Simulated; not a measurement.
# Rb4P6, Hartree-Fock: a self-consistent calculation at fixed positions

Program: an electronic-structure code (development build), plane waves with its own PAW datasets. The cell is strained, with displaced atoms. It was generated, and needn't be a real material.

## Input

Lengths are in Å, energies in eV and positions fractional. Keys for the starting density, mixing and convergence are left out.

```yaml
crystal:
  lattice:
    - [-4.839769, 0.022356, 4.438856]
    - [4.813799, -0.018306, 4.411067]
    - [-0.043835, 7.276106, 4.42825]
  atoms:
    - { symbol: Rb, position: [0.711409, 0.274701, 0.003891] }
    - { symbol: Rb, position: [0.284095, 0.715615, 0.998472] }
    - { symbol: Rb, position: [0.744345, 0.250227, 0.504583] }
    - { symbol: Rb, position: [0.251418, 0.742343, 0.499065] }
    - { symbol: P, position: [0.133121, 0.132831, 0.148525] }
    - { symbol: P, position: [0.275131, 0.279163, 0.85318] }
    - { symbol: P, position: [0.867301, 0.865262, 0.857297] }
    - { symbol: P, position: [0.711709, 0.717747, 0.15202] }
    - { symbol: P, position: [0.853577, 0.850481, 0.294531] }
    - { symbol: P, position: [0.149759, 0.146312, 0.698345] }
kpoints:
  mp_grid: { grid: [2, 2, 2], shift: [0, 0, 0] }
magnetization:
  spin_polarized: false
scf:
  occupations: { method: fermi_dirac }
hamiltonian:
  pseudopotentials: { kind: paw }
  xc: hf
basis:
  ecutwfc: 420
```

## Result

The hybrid ran on the mesh above. Its free energy and density were then corrected to a 3×3×3 mesh, by adding the change that a PBE run showed between the two meshes.

- Free energy: -17367.2965 eV per cell, -1736.7297 eV per atom (its zero depends on the PAW datasets)
- Valence electrons: 66
- k-points at the start of the run: 8
- Spin: not polarised

Electrons near each atom are the smooth valence density's integral over a sphere (radii in Å: Rb 1.40, P 1.39). The spheres may overlap, only waves up to 11 Å⁻¹ are summed, and the values aren't ionic charges.

| Atom | Electrons |
|---|---|
| Rb 1 | 7.48 |
| Rb 2 | 7.48 |
| Rb 3 | 7.46 |
| Rb 4 | 7.46 |
| P 5 | 4.79 |
| P 6 | 4.78 |
| P 7 | 4.80 |
| P 8 | 4.80 |
| P 9 | 4.82 |
| P 10 | 4.77 |

Long-wave Fourier components of the smooth valence density, as its integral over the cell times exp(-iG·r), in electrons:

| h k l | d, Å | Re | Im |
|---|---|---|---|
| 0 0 1 | 7.274 | 7.74 | -0.14 |
| 1 0 1 | 5.981 | 5.58 | 0.17 |
| 1 0 0 | 5.952 | 4.86 | -0.16 |
| 0 1 0 | 5.949 | 5.43 | -0.01 |
| 0 1 1 | 5.927 | 6.17 | 0.05 |
| 1 -1 0 | 4.827 | -3.83 | 0.34 |
| 1 1 1 | 4.425 | -4.70 | 0.17 |
| 1 -1 1 | 4.037 | 5.85 | -0.02 |
| 1 -1 -1 | 4.006 | 5.81 | 0.35 |
| 1 0 2 | 3.908 | -6.64 | 0.07 |
| 0 1 -1 | 3.897 | -6.45 | 0.01 |
| 1 0 -1 | 3.884 | -6.91 | -0.07 |
| 0 1 2 | 3.878 | -7.64 | -0.31 |
| 1 1 2 | 3.782 | 13.8 | 0.49 |

This state isn't known to be the ground state.
